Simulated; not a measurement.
# O12Ag2Na2, a composed functional: a self-consistent calculation at fixed positions

Program: an electronic-structure code (development build), plane waves with its own PAW datasets. The cell is a known structure type with other elements put in, then strained and with its atoms displaced. It was generated, and needn't be a real material.

## Input

Lengths are in Å, energies in eV and positions fractional. Keys for the starting density, mixing and convergence are left out.

```yaml
crystal:
  lattice:
    - [-4.085835, 5.552588, 0.009837]
    - [3.966343, -0.077317, 5.323705]
    - [4.003053, 5.492304, -0.105509]
  atoms:
    - { symbol: O, position: [0.916388, 0.085548, 0.407661] }
    - { symbol: O, position: [0.17741, 0.091107, 0.508161] }
    - { symbol: O, position: [0.499582, 0.912945, 0.181914] }
    - { symbol: O, position: [0.403691, 0.904401, 0.916705] }
    - { symbol: Ag, position: [0.251559, 0.503296, 0.247918] }
    - { symbol: O, position: [0.52144, 0.036103, 0.990017] }
    - { symbol: O, position: [0.985196, 0.965587, 0.519552] }
    - { symbol: Na, position: [0.754104, 0.506107, 0.745385] }
    - { symbol: O, position: [0.798538, 0.467446, 0.395704] }
    - { symbol: O, position: [0.670983, 0.471086, 0.134542] }
    - { symbol: O, position: [0.133094, 0.533514, 0.675884] }
    - { symbol: O, position: [0.402299, 0.529241, 0.793408] }
    - { symbol: Na, position: [0.497462, 0.993287, 0.506629] }
    - { symbol: Ag, position: [0.001882, 0.999661, 0.997052] }
    - { symbol: O, position: [0.797229, 0.588653, 0.20889] }
    - { symbol: O, position: [0.20396, 0.411367, 0.788799] }
kpoints:
  mp_grid: { grid: [3, 4, 3], shift: [0.5, 0.5, 0.5] }
magnetization:
  spin_polarized: false
scf:
  occupations: { method: fermi_dirac, width: 0.0228 }
  lower_state_search: "off"
hamiltonian:
  pseudopotentials: { kind: paw }
  xc: { exchange: rpbe, correlation: pbe }
basis:
  ecutwfc: 420
```

## Result

- Free energy: -24976.5253 eV per cell, -1561.0328 eV per atom (its zero depends on the PAW datasets)
- Energy extrapolated to zero smearing: -24976.5132 eV per cell
- Valence electrons: 128
- k-points at the start of the run: 18
- Spin: not polarised

Electrons near each atom are the smooth valence density's integral over a sphere (radii in Å: O 0.95, Ag 1.40, Na 1.40). The spheres may overlap, only waves up to 11 Å⁻¹ are summed, and the values aren't ionic charges.

| Atom | Electrons |
|---|---|
| O 1 | 6.02 |
| O 2 | 6.00 |
| O 3 | 6.08 |
| O 4 | 5.87 |
| Ag 5 | 17.81 |
| O 6 | 6.39 |
| O 7 | 6.47 |
| Na 8 | 8.25 |
| O 9 | 5.95 |
| O 10 | 5.89 |
| O 11 | 5.96 |
| O 12 | 5.81 |
| Na 13 | 8.21 |
| Ag 14 | 17.84 |
| O 15 | 6.31 |
| O 16 | 6.24 |

Long-wave Fourier components of the smooth valence density, as its integral over the cell times exp(-iG·r), in electrons:

| h k l | d, Å | Re | Im |
|---|---|---|---|
| 1 0 0 | 5.641 | 7.07 | -10.3 |
| 0 0 1 | 5.633 | 6.52 | -9.27 |
| 1 -1 0 | 5.576 | 6.82 | 9.41 |
| 1 0 1 | 5.521 | -1.68 | 0.48 |
| 0 1 1 | 5.468 | 6.90 | 9.76 |
| 0 1 0 | 5.379 | -1.79 | 1.17 |
| 1 -1 -1 | 4.043 | 0.74 | -0.89 |
| 1 -1 1 | 3.888 | 12.7 | 0.89 |
| 1 1 1 | 3.819 | 13.5 | 0.38 |
| 2 -1 0 | 3.286 | 70.3 | -0.58 |
| 1 0 -1 | 3.278 | -4.91 | -0.88 |
| 0 1 2 | 3.238 | 70.0 | -0.14 |
| 2 -1 1 | 3.219 | 13.7 | -8.90 |
| 2 0 1 | 3.212 | 14.2 | 8.34 |

This state isn't known to be the ground state.
